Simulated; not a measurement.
# Br6B2, r2SCAN: a self-consistent calculation at fixed positions

Program: an electronic-structure code (development build), plane waves with its own PAW datasets. The cell is a crystal's, with a point defect. It was generated, and needn't be a real material.

## Input

Lengths are in Å, energies in eV and positions fractional. Keys for the starting density, mixing and convergence are left out.

```yaml
crystal:
  lattice:
    - [6.35922, 0.019022, 0.092253]
    - [-3.163136, 5.508648, -0.079189]
    - [0.098849, -0.040907, 6.689936]
  atoms:
    - { symbol: Br, position: [0.337894, 0.000421, 0.24697] }
    - { symbol: B, position: [0.343413, 0.337385, 0.758395] }
    - { symbol: Br, position: [0.006139, 0.330604, 0.244269] }
    - { symbol: Br, position: [0.66288, 0.992709, 0.753978] }
    - { symbol: Br, position: [0.67036, 0.679462, 0.250477] }
    - { symbol: Br, position: [0.002403, 0.672206, 0.74343] }
    - { symbol: B, position: [0.332537, 0.667989, 0.248469] }
    - { symbol: Br, position: [0.664657, 0.335577, 0.743317] }
kpoints:
  mp_grid: { grid: [3, 3, 3], shift: [0.5, 0.0, 0.5] }
magnetization:
  spin_polarized: false
scf:
  occupations: { method: cold, width: 0.0782 }
  lower_state_search: "off"
hamiltonian:
  pseudopotentials: { kind: paw }
  xc: r2scan
basis:
  ecutwfc: 500
```

## Result

- Free energy: -17063.8608 eV per cell, -2132.9826 eV per atom (its zero depends on the PAW datasets)
- Energy extrapolated to zero smearing: -17063.8608 eV per cell
- Valence electrons: 48
- k-points at the start of the run: 14
- Spin: not polarised

Electrons near each atom are the smooth valence density's integral over a sphere (radii in Å: Br 1.40, B 1.15). The spheres may overlap, only waves up to 11 Å⁻¹ are summed, and the values aren't ionic charges.

| Atom | Electrons |
|---|---|
| Br 1 | 6.05 |
| B 2 | 2.14 |
| Br 3 | 6.03 |
| Br 4 | 6.22 |
| Br 5 | 6.04 |
| Br 6 | 6.24 |
| B 7 | 2.37 |
| Br 8 | 6.62 |

Long-wave Fourier components of the smooth valence density, as its integral over the cell times exp(-iG·r), in electrons:

| h k l | d, Å | Re | Im |
|---|---|---|---|
| 0 0 1 | 6.687 | 0.13 | -0.01 |
| 1 0 0 | 5.523 | -2.32 | 5.13 |
| 0 1 0 | 5.518 | -1.53 | 0.68 |
| 1 -1 0 | 5.494 | -6.33 | -2.16 |
| 1 -1 1 | 4.312 | 5.81 | -3.20 |
| 1 0 1 | 4.300 | -7.56 | -0.35 |
| 0 1 -1 | 4.282 | -2.54 | 0.06 |
| 0 1 1 | 4.231 | 2.99 | -0.51 |
| 1 0 -1 | 4.219 | 7.27 | -0.16 |
| 1 -1 -1 | 4.181 | -5.50 | 4.10 |
| 0 0 2 | 3.344 | -22.7 | -0.59 |
| 1 1 0 | 3.192 | -4.68 | -1.35 |
| 2 -1 0 | 3.179 | -3.84 | 1.96 |
| 1 -2 0 | 3.175 | -4.08 | -1.44 |

This state isn't known to be the ground state.
